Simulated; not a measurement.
# AgSe6Ca, a composed functional: a self-consistent calculation at fixed positions

Program: an electronic-structure code (development build), plane waves with its own PAW datasets. The cell is a known structure type with other elements put in, at an estimated volume. It was generated, and needn't be a real material.

## Input

Lengths are in Å, energies in eV and positions fractional. Keys for the starting density, mixing and convergence are left out.

```yaml
crystal:
  lattice:
    - [6.583437, 0.0, 0.0]
    - [-3.291719, 5.701433, 0.0]
    - [-3.291719, 1.900478, 6.189775]
  atoms:
    - { symbol: Ag, position: [0.0, 0.0, 0.0] }
    - { symbol: Se, position: [0.245, 0.095, 0.79] }
    - { symbol: Se, position: [0.905, 0.36, 0.79] }
    - { symbol: Se, position: [0.64, 0.755, 0.79] }
    - { symbol: Se, position: [0.755, 0.905, 0.21] }
    - { symbol: Se, position: [0.095, 0.64, 0.21] }
    - { symbol: Se, position: [0.36, 0.245, 0.21] }
    - { symbol: Ca, position: [0.5, 0.5, 0.5] }
kpoints:
  mp_grid: { grid: [2, 2, 2], shift: [0, 0, 0] }
magnetization:
  spin_polarized: false
scf:
  occupations: { method: fermi_dirac }
hamiltonian:
  pseudopotentials: { kind: paw }
  xc: { preset: r2scan0, exx: 0.182 }
basis:
  ecutwfc: 500
```

## Result

The hybrid ran on the mesh above. Its free energy and density were then corrected to a 4×4×3 mesh, by adding the change that an r2SCAN run showed between the two meshes.

- Free energy: -42285.4410 eV per cell, -5285.6801 eV per atom (its zero depends on the PAW datasets)
- Valence electrons: 125
- k-points at the start of the run: 4
- Spin: not polarised

Electrons near each atom are the smooth valence density's integral over a sphere (radii in Å: Ag 1.40, Se 1.40, Ca 1.40). The spheres may overlap, only waves up to 11 Å⁻¹ are summed, and the values aren't ionic charges.

| Atom | Electrons |
|---|---|
| Ag 1 | 18.72 |
| Se 2 | 14.86 |
| Se 3 | 14.86 |
| Se 4 | 14.86 |
| Se 5 | 14.86 |
| Se 6 | 14.86 |
| Se 7 | 14.86 |
| Ca 8 | 8.48 |

Long-wave Fourier components of the smooth valence density, as its integral over the cell times exp(-iG·r), in electrons:

| h k l | d, Å | Re | Im |
|---|---|---|---|
| 0 0 1 | 6.190 | 30.2 | 0.00 |
| 1 0 0 | 5.450 | 14.7 | 0.00 |
| 1 -1 -1 | 5.450 | 14.7 | 0.00 |
| 0 1 0 | 5.450 | 14.7 | 0.00 |
| 0 1 1 | 4.859 | 33.5 | 0.00 |
| 1 0 -1 | 4.859 | 33.5 | 0.00 |
| 1 -1 0 | 4.859 | 33.5 | 0.00 |
| 1 0 1 | 3.600 | 13.8 | 0.00 |
| 1 -1 -2 | 3.600 | 13.8 | 0.00 |
| 0 1 -1 | 3.600 | 13.8 | 0.00 |
| 2 -1 -1 | 3.292 | -13.1 | 0.00 |
| 1 -2 -1 | 3.292 | -13.1 | 0.00 |
| 1 1 0 | 3.292 | -13.1 | 0.00 |
| 0 1 2 | 3.112 | 6.28 | 0.00 |

This state isn't known to be the ground state.
